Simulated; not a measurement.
# O4TeSe3TiGd4, PBE: a self-consistent calculation at fixed positions

Program: an electronic-structure code (development build), plane waves with its own PAW datasets. The cell is a crystal's, with a point defect. It was generated, and needn't be a real material.

## Input

Lengths are in Å, energies in eV and positions fractional. Keys for the starting density, mixing and convergence are left out.

```yaml
crystal:
  lattice:
    - [0.038147, 3.835588, 0.048532]
    - [7.885238, -1.837727, -0.125376]
    - [-3.297003, 1.772549, -8.623548]
  atoms:
    - { symbol: O, position: [0.32078, 0.038171, 0.408331] }
    - { symbol: O, position: [0.677128, 0.956141, 0.585288] }
    - { symbol: Te, position: [0.624271, 0.234967, 0.982728] }
    - { symbol: Se, position: [0.378459, 0.767569, 0.014197] }
    - { symbol: Se, position: [0.110183, 0.602223, 0.371027] }
    - { symbol: Se, position: [0.889012, 0.405119, 0.628131] }
    - { symbol: Ti, position: [0.003812, 0.997618, 0.000509] }
    - { symbol: Gd, position: [0.471759, 0.2846, 0.327541] }
    - { symbol: Gd, position: [0.521424, 0.719651, 0.667965] }
    - { symbol: O, position: [0.948121, 0.12402, 0.217929] }
    - { symbol: O, position: [0.049534, 0.88044, 0.779746] }
    - { symbol: Gd, position: [0.772984, 0.870333, 0.320643] }
    - { symbol: Gd, position: [0.225149, 0.124393, 0.672869] }
kpoints:
  mp_grid: { grid: [5, 3, 2], shift: [0.0, 0.5, 0.0] }
magnetization:
  spin_polarized: false
scf:
  occupations: { method: cold, width: 0.1028 }
  lower_state_search: "off"
hamiltonian:
  pseudopotentials: { kind: paw }
  xc: pbe
total_charge: -1
basis:
  ecutwfc: 420
```

## Result

- Free energy: -65466.2692 eV per cell, -5035.8669 eV per atom (its zero depends on the PAW datasets)
- Energy extrapolated to zero smearing: -65466.3179 eV per cell
- Valence electrons: 173
- k-points at the start of the run: 16
- Spin: not polarised

Electrons near each atom are the smooth valence density's integral over a sphere (radii in Å: O 0.95, Te 1.40, Se 1.40, Ti 1.40, Gd 1.40). The spheres may overlap, only waves up to 11 Å⁻¹ are summed, and the values aren't ionic charges.

| Atom | Electrons |
|---|---|
| O 1 | 5.69 |
| O 2 | 5.70 |
| Te 3 | 14.32 |
| Se 4 | 15.08 |
| Se 5 | 15.11 |
| Se 6 | 15.10 |
| Ti 7 | 11.38 |
| Gd 8 | 15.91 |
| Gd 9 | 15.92 |
| O 10 | 5.72 |
| O 11 | 5.72 |
| Gd 12 | 15.91 |
| Gd 13 | 15.92 |

Long-wave Fourier components of the smooth valence density, as its integral over the cell times exp(-iG·r), in electrons:

| h k l | d, Å | Re | Im |
|---|---|---|---|
| 0 0 1 | 8.687 | -18.4 | -0.54 |
| 0 1 0 | 7.416 | 24.9 | 1.68 |
| 0 1 -1 | 6.951 | 16.6 | -0.31 |
| 0 1 1 | 4.870 | 13.1 | 0.40 |
| 0 1 -2 | 4.485 | 5.79 | 1.55 |
| 0 0 2 | 4.344 | -2.83 | -0.79 |
| 0 2 -1 | 3.937 | -18.7 | -0.40 |
| 1 0 0 | 3.725 | -4.94 | -1.33 |
| 0 2 0 | 3.708 | -20.4 | 1.35 |
| 1 -1 1 | 3.668 | -4.01 | 0.01 |
| 1 -1 0 | 3.577 | -3.04 | 0.07 |
| 1 0 1 | 3.558 | -2.42 | -0.31 |
| 0 2 -2 | 3.475 | 3.97 | 0.89 |
| 1 0 -1 | 3.303 | -8.62 | -0.68 |

This state isn't known to be the ground state.
